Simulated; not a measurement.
# Li3BeBi2, r2SCAN: a self-consistent calculation at fixed positions

Program: an electronic-structure code (development build), plane waves with its own PAW datasets. The cell is a known structure type with other elements put in, at an estimated volume. It was generated, and needn't be a real material.

## Input

Lengths are in Å, energies in eV and positions fractional. Keys for the starting density, mixing and convergence are left out.

```yaml
crystal:
  lattice:
    - [4.298331, 0.0, 0.0]
    - [-2.149165, 3.722465, 0.0]
    - [0.0, 0.0, 6.819557]
  atoms:
    - { symbol: Li, position: [0.3333, 0.6667, 0.643] }
    - { symbol: Li, position: [0.6667, 0.3333, 0.357] }
    - { symbol: Li, position: [0.0, 0.0, 0.5] }
    - { symbol: Be, position: [0.0, 0.0, 0.0] }
    - { symbol: Bi, position: [0.3333, 0.6667, 0.24612] }
    - { symbol: Bi, position: [0.6667, 0.3333, 0.75388] }
kpoints:
  mp_grid: { grid: [5, 5, 3], shift: [0.0, 0.0, 0.0] }
magnetization:
  spin_polarized: false
scf:
  occupations: { method: fermi_dirac }
  lower_state_search: "off"
hamiltonian:
  pseudopotentials: { kind: paw }
  xc: r2scan
basis:
  ecutwfc: 500
```

## Result

- Free energy: -25530.6710 eV per cell, -4255.1118 eV per atom (its zero depends on the PAW datasets)
- Energy extrapolated to zero smearing: -25530.6395 eV per cell
- Valence electrons: 41
- k-points at the start of the run: 24
- Spin: not polarised

Electrons near each atom are the smooth valence density's integral over a sphere (radii in Å: Li 1.40, Be 1.31, Bi 1.40). The spheres may overlap, only waves up to 11 Å⁻¹ are summed, and the values aren't ionic charges.

| Atom | Electrons |
|---|---|
| Li 1 | 3.09 |
| Li 2 | 3.09 |
| Li 3 | 2.74 |
| Be 4 | 1.18 |
| Bi 5 | 13.02 |
| Bi 6 | 13.02 |

Long-wave Fourier components of the smooth valence density, as its integral over the cell times exp(-iG·r), in electrons:

| h k l | d, Å | Re | Im |
|---|---|---|---|
| 0 0 1 | 6.820 | -3.75 | 0.00 |
| 0 1 0 | 3.723 | -9.00 | 0.00 |
| 1 0 0 | 3.723 | -9.00 | 0.00 |
| 1 -1 0 | 3.723 | -9.02 | 0.00 |
| 0 0 2 | 3.410 | -16.3 | 0.00 |
| 0 1 1 | 3.267 | 12.0 | 0.00 |
| 0 1 -1 | 3.267 | -12.7 | 0.00 |
| 1 0 1 | 3.267 | -12.7 | 0.00 |
| 1 0 -1 | 3.267 | 12.0 | 0.00 |
| 1 -1 1 | 3.267 | 12.0 | 0.00 |
| 1 -1 -1 | 3.267 | -12.7 | 0.00 |
| 0 1 2 | 2.514 | 11.8 | 0.00 |
| 0 1 -2 | 2.514 | 5.08 | 0.00 |
| 1 0 2 | 2.514 | 5.08 | 0.00 |

This state isn't known to be the ground state.
